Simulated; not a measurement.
# Sn2Al2Sr3, PBE: a self-consistent calculation at fixed positions

Program: an electronic-structure code (development build), plane waves with its own PAW datasets. The cell matches entry 7222228 of the Crystallography Open Database, at 1.050 times its volume per atom.

## Input

Lengths are in Å, energies in eV and positions fractional. Keys for the starting density, mixing and convergence are left out.

```yaml
crystal:
  lattice:
    - [0.0, 0.0, 5.024952]
    - [4.538109, 0.0, 0.0]
    - [2.269054, 10.059559, -2.512476]
  atoms:
    - { symbol: Sn, position: [0.3584, 0.6416, 0.7168] }
    - { symbol: Sn, position: [0.6416, 0.3584, 0.2832] }
    - { symbol: Al, position: [0.4351, 0.0649, 0.8702] }
    - { symbol: Al, position: [0.5649, 0.9351, 0.1298] }
    - { symbol: Sr, position: [0.0, 0.5, 0.0] }
    - { symbol: Sr, position: [0.1832, 0.8168, 0.3664] }
    - { symbol: Sr, position: [0.8168, 0.1832, 0.6336] }
kpoints:
  mp_grid: { grid: [4, 4, 2], shift: [0.5, 0.0, 0.5] }
magnetization:
  spin_polarized: false
scf:
  occupations: { method: fermi_dirac }
  lower_state_search: "off"
hamiltonian:
  pseudopotentials: { kind: paw }
  xc: pbe
basis:
  ecutwfc: 420
```

## Result

- Free energy: -23759.6746 eV per cell, -3394.2392 eV per atom (its zero depends on the PAW datasets)
- Energy extrapolated to zero smearing: -23759.6324 eV per cell
- Valence electrons: 64
- k-points at the start of the run: 16
- Spin: not polarised

Electrons near each atom are the smooth valence density's integral over a sphere (radii in Å: Sn 1.40, Al 1.40, Sr 1.40). The spheres may overlap, only waves up to 11 Å⁻¹ are summed, and the values aren't ionic charges.

| Atom | Electrons |
|---|---|
| Sn 1 | 12.34 |
| Sn 2 | 12.34 |
| Al 3 | 2.00 |
| Al 4 | 2.00 |
| Sr 5 | 7.98 |
| Sr 6 | 8.00 |
| Sr 7 | 8.00 |

Long-wave Fourier components of the smooth valence density, as its integral over the cell times exp(-iG·r), in electrons:

| h k l | d, Å | Re | Im |
|---|---|---|---|
| 0 0 1 | 10.060 | -4.91 | 0.00 |
| 0 0 2 | 5.030 | -15.4 | 0.00 |
| 1 0 0 | 4.875 | -4.34 | 0.00 |
| 1 0 -1 | 4.875 | -4.34 | 0.00 |
| 0 1 0 | 4.427 | -12.0 | 0.00 |
| 0 1 1 | 4.427 | -12.0 | 0.00 |
| 1 0 1 | 4.021 | 11.7 | 0.00 |
| 1 0 -2 | 4.021 | 11.7 | 0.00 |
| 0 1 2 | 3.759 | 1.44 | 0.00 |
| 0 1 -1 | 3.759 | 1.44 | 0.00 |
| 1 1 0 | 3.368 | 21.7 | 0.00 |
| 1 -1 -1 | 3.368 | 21.7 | 0.00 |
| 0 0 3 | 3.353 | 23.2 | 0.00 |
| 1 1 1 | 3.194 | -16.0 | 0.00 |

This state isn't known to be the ground state.
